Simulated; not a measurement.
# Rb2Pt3Se4, r2SCAN: a self-consistent calculation at fixed positions

Program: an electronic-structure code (development build), plane waves with its own PAW datasets. The cell is a known structure type with other elements put in, then strained and with its atoms displaced. It was generated, and needn't be a real material.

## Input

Lengths are in Å, energies in eV and positions fractional. Keys for the starting density, mixing and convergence are left out.

```yaml
crystal:
  lattice:
    - [-3.21062, 5.752668, -0.146888]
    - [3.369443, -0.086599, 6.963733]
    - [3.278927, 5.792934, -0.027093]
  atoms:
    - { symbol: Rb, position: [0.344638, 0.6891, 0.649478] }
    - { symbol: Rb, position: [0.674326, 0.335057, 0.314703] }
    - { symbol: Pt, position: [0.996148, 0.016686, 0.013164] }
    - { symbol: Se, position: [0.315274, 0.251059, 0.039382] }
    - { symbol: Se, position: [0.940933, 0.231672, 0.727072] }
    - { symbol: Se, position: [0.731687, 0.762204, 0.923095] }
    - { symbol: Se, position: [0.020303, 0.753845, 0.29073] }
    - { symbol: Pt, position: [0.001491, 0.009749, 0.507455] }
    - { symbol: Pt, position: [0.487512, 0.997188, 0.0148] }
kpoints:
  mp_grid: { grid: [4, 3, 4], shift: [0.5, 0.5, 0.5] }
magnetization:
  spin_polarized: false
scf:
  occupations: { method: fermi_dirac, width: 0.0574 }
  lower_state_search: "off"
hamiltonian:
  pseudopotentials: { kind: paw }
  xc: r2scan
basis:
  ecutwfc: 500
```

## Result

- Free energy: -66085.3166 eV per cell, -7342.8130 eV per atom (its zero depends on the PAW datasets)
- Energy extrapolated to zero smearing: -66085.3166 eV per cell
- Valence electrons: 136
- k-points at the start of the run: 24
- Spin: not polarised

Electrons near each atom are the smooth valence density's integral over a sphere (radii in Å: Rb 1.40, Pt 1.40, Se 1.40). The spheres may overlap, only waves up to 11 Å⁻¹ are summed, and the values aren't ionic charges.

| Atom | Electrons |
|---|---|
| Rb 1 | 7.45 |
| Rb 2 | 7.44 |
| Pt 3 | 16.95 |
| Se 4 | 15.10 |
| Se 5 | 15.21 |
| Se 6 | 15.12 |
| Se 7 | 15.09 |
| Pt 8 | 17.06 |
| Pt 9 | 17.02 |

Long-wave Fourier components of the smooth valence density, as the integral over the cell of the density times exp(-iG·r), in electrons:

| h k l | d, Å | Re | Im |
|---|---|---|---|
| 0 1 0 | 6.898 | 45.2 | -1.81 |
| 1 0 1 | 5.770 | -30.8 | 0.58 |
| 1 -1 0 | 5.295 | 29.3 | -1.52 |
| 0 1 1 | 5.289 | 25.3 | -3.58 |
| 0 0 1 | 5.226 | 28.7 | 0.64 |
| 1 0 0 | 5.124 | 27.8 | 3.76 |
| 1 -1 1 | 4.495 | -23.2 | 0.14 |
| 1 1 1 | 4.360 | -18.0 | 3.51 |
| 1 -2 0 | 3.645 | 6.08 | 3.56 |
| 0 2 1 | 3.606 | 7.08 | -3.12 |
| 0 1 -1 | 3.546 | 7.65 | -4.46 |
| 1 1 0 | 3.481 | 6.46 | 1.22 |
| 0 2 0 | 3.449 | -16.4 | -2.95 |
| 1 -1 -1 | 3.243 | 42.0 | -3.46 |

This state isn't known to be the ground state.
